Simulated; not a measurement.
# Os2Ga4, r2SCAN: a self-consistent calculation at fixed positions

Program: an electronic-structure code (development build), plane waves with its own PAW datasets. The cell is disordered. It was generated, and needn't be a real material.

## Input

Lengths are in Å, energies in eV and positions fractional. Keys for the starting density, mixing and convergence are left out.

```yaml
crystal:
  lattice:
    - [4.682149, 0.041476, 0.318797]
    - [-0.167121, 4.412821, -0.339633]
    - [-0.55241, -0.337215, 4.183997]
  atoms:
    - { symbol: Os, position: [0.171527, 0.849172, 0.002261] }
    - { symbol: Os, position: [0.967169, 0.312157, 0.775927] }
    - { symbol: Ga, position: [0.672747, 0.691515, 0.107254] }
    - { symbol: Ga, position: [0.439611, 0.481274, 0.616333] }
    - { symbol: Ga, position: [0.73218, 0.212716, 0.246189] }
    - { symbol: Ga, position: [0.413956, 0.967626, 0.533328] }
kpoints:
  mp_grid: { grid: [4, 4, 4], shift: [0.0, 0.0, 0.0] }
magnetization:
  spin_polarized: false
scf:
  occupations: { method: tetrahedron }
  lower_state_search: "off"
hamiltonian:
  pseudopotentials: { kind: paw }
  xc: r2scan
basis:
  ecutwfc: 500
```

## Result

- Free energy: -37951.3911 eV per cell, -6325.2319 eV per atom (its zero depends on the PAW datasets)
- Valence electrons: 84
- k-points at the start of the run: 36
- Spin: not polarised

Electrons near each atom are the smooth valence density's integral over a sphere (radii in Å: Os 1.40, Ga 1.40). The spheres may overlap, only waves up to 11 Å⁻¹ are summed, and the values aren't ionic charges.

| Atom | Electrons |
|---|---|
| Os 1 | 15.21 |
| Os 2 | 15.19 |
| Ga 3 | 12.89 |
| Ga 4 | 12.91 |
| Ga 5 | 12.93 |
| Ga 6 | 12.95 |

Long-wave Fourier components of the smooth valence density, as its integral over the cell times exp(-iG·r), in electrons:

| h k l | d, Å | Re | Im |
|---|---|---|---|
| 1 0 0 | 4.679 | -7.65 | 2.39 |
| 0 1 0 | 4.375 | 0.94 | -0.88 |
| 0 0 1 | 4.176 | 4.08 | 3.64 |
| 0 1 -1 | 3.281 | -5.34 | 20.5 |
| 1 -1 0 | 3.268 | -9.75 | 0.88 |
| 1 0 -1 | 3.229 | 1.29 | 0.20 |
| 1 1 0 | 3.127 | 11.7 | -16.3 |
| 1 0 1 | 3.013 | 31.7 | 11.0 |
| 0 1 1 | 2.813 | 4.80 | 3.48 |
| 1 1 -1 | 2.714 | -1.05 | -2.36 |
| 1 -1 1 | 2.660 | -1.91 | -1.52 |
| 1 -1 -1 | 2.496 | 9.14 | -6.36 |
| 2 0 0 | 2.340 | -0.29 | 1.28 |
| 1 1 1 | 2.335 | 7.06 | -6.09 |

This state isn't known to be the ground state.
